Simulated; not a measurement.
# Cd4Hg2S4, PBE: a self-consistent calculation at fixed positions

Program: an electronic-structure code (development build), plane waves with its own PAW datasets. The cell is a known structure type with other elements put in, then strained and with its atoms displaced. It was generated, and needn't be a real material.

## Input

Lengths are in Å, energies in eV and positions fractional. Keys for the starting density, mixing and convergence are left out.

```yaml
crystal:
  lattice:
    - [4.119374, -0.001051, 0.008068]
    - [-0.002083, 8.131448, 0.003049]
    - [-1.963123, 0.0029, 6.403501]
  atoms:
    - { symbol: Cd, position: [0.63145, 0.192344, 0.382146] }
    - { symbol: Cd, position: [0.462529, 0.620278, 0.070429] }
    - { symbol: Cd, position: [0.327821, 0.818737, 0.59408] }
    - { symbol: Cd, position: [0.616262, 0.389232, 0.887481] }
    - { symbol: Hg, position: [0.092433, 0.999772, 0.043878] }
    - { symbol: Hg, position: [0.078255, 0.527947, 0.473381] }
    - { symbol: S, position: [0.163382, 0.376162, 0.228694] }
    - { symbol: S, position: [0.837124, 0.854396, 0.286913] }
    - { symbol: S, position: [0.826333, 0.620503, 0.785434] }
    - { symbol: S, position: [0.151317, 0.127845, 0.703469] }
kpoints:
  mp_grid: { grid: [5, 3, 3], shift: [0.0, 0.5, 0.5] }
magnetization:
  spin_polarized: false
scf:
  occupations: { method: fermi_dirac }
  lower_state_search: "off"
hamiltonian:
  pseudopotentials: { kind: paw }
  xc: pbe
basis:
  ecutwfc: 420
```

## Result

- Free energy: -64250.4540 eV per cell, -6425.0454 eV per atom (its zero depends on the PAW datasets)
- Energy extrapolated to zero smearing: -64250.3815 eV per cell
- Valence electrons: 144
- k-points at the start of the run: 23
- Spin: not polarised

Electrons near each atom are the smooth valence density's integral over a sphere (radii in Å: Cd 1.40, Hg 1.40, S 1.32). The spheres may overlap, only waves up to 11 Å⁻¹ are summed, and the values aren't ionic charges.

| Atom | Electrons |
|---|---|
| Cd 1 | 18.71 |
| Cd 2 | 18.86 |
| Cd 3 | 18.78 |
| Cd 4 | 18.96 |
| Hg 5 | 18.59 |
| Hg 6 | 18.88 |
| S 7 | 5.61 |
| S 8 | 5.33 |
| S 9 | 5.42 |
| S 10 | 5.20 |

Long-wave Fourier components of the smooth valence density, as its integral over the cell times exp(-iG·r), in electrons:

| h k l | d, Å | Re | Im |
|---|---|---|---|
| 0 1 0 | 8.131 | -13.9 | 3.92 |
| 0 0 1 | 6.407 | 0.52 | -6.09 |
| 0 1 1 | 5.035 | -8.37 | -6.15 |
| 0 1 -1 | 5.031 | 4.28 | 3.50 |
| 0 2 0 | 4.066 | 10.4 | -4.12 |
| 1 0 0 | 3.941 | -11.2 | -10.6 |
| 1 0 -1 | 3.902 | -13.4 | 10.7 |
| 1 -1 0 | 3.547 | -11.5 | -10.4 |
| 1 1 0 | 3.546 | 35.8 | -5.85 |
| 1 -1 -1 | 3.519 | 38.1 | -6.61 |
| 1 1 -1 | 3.517 | 12.0 | -26.8 |
| 0 2 1 | 3.434 | 3.04 | -1.31 |
| 0 2 -1 | 3.432 | 36.1 | 2.02 |
| 0 0 2 | 3.204 | 30.8 | 1.54 |

This state isn't known to be the ground state.
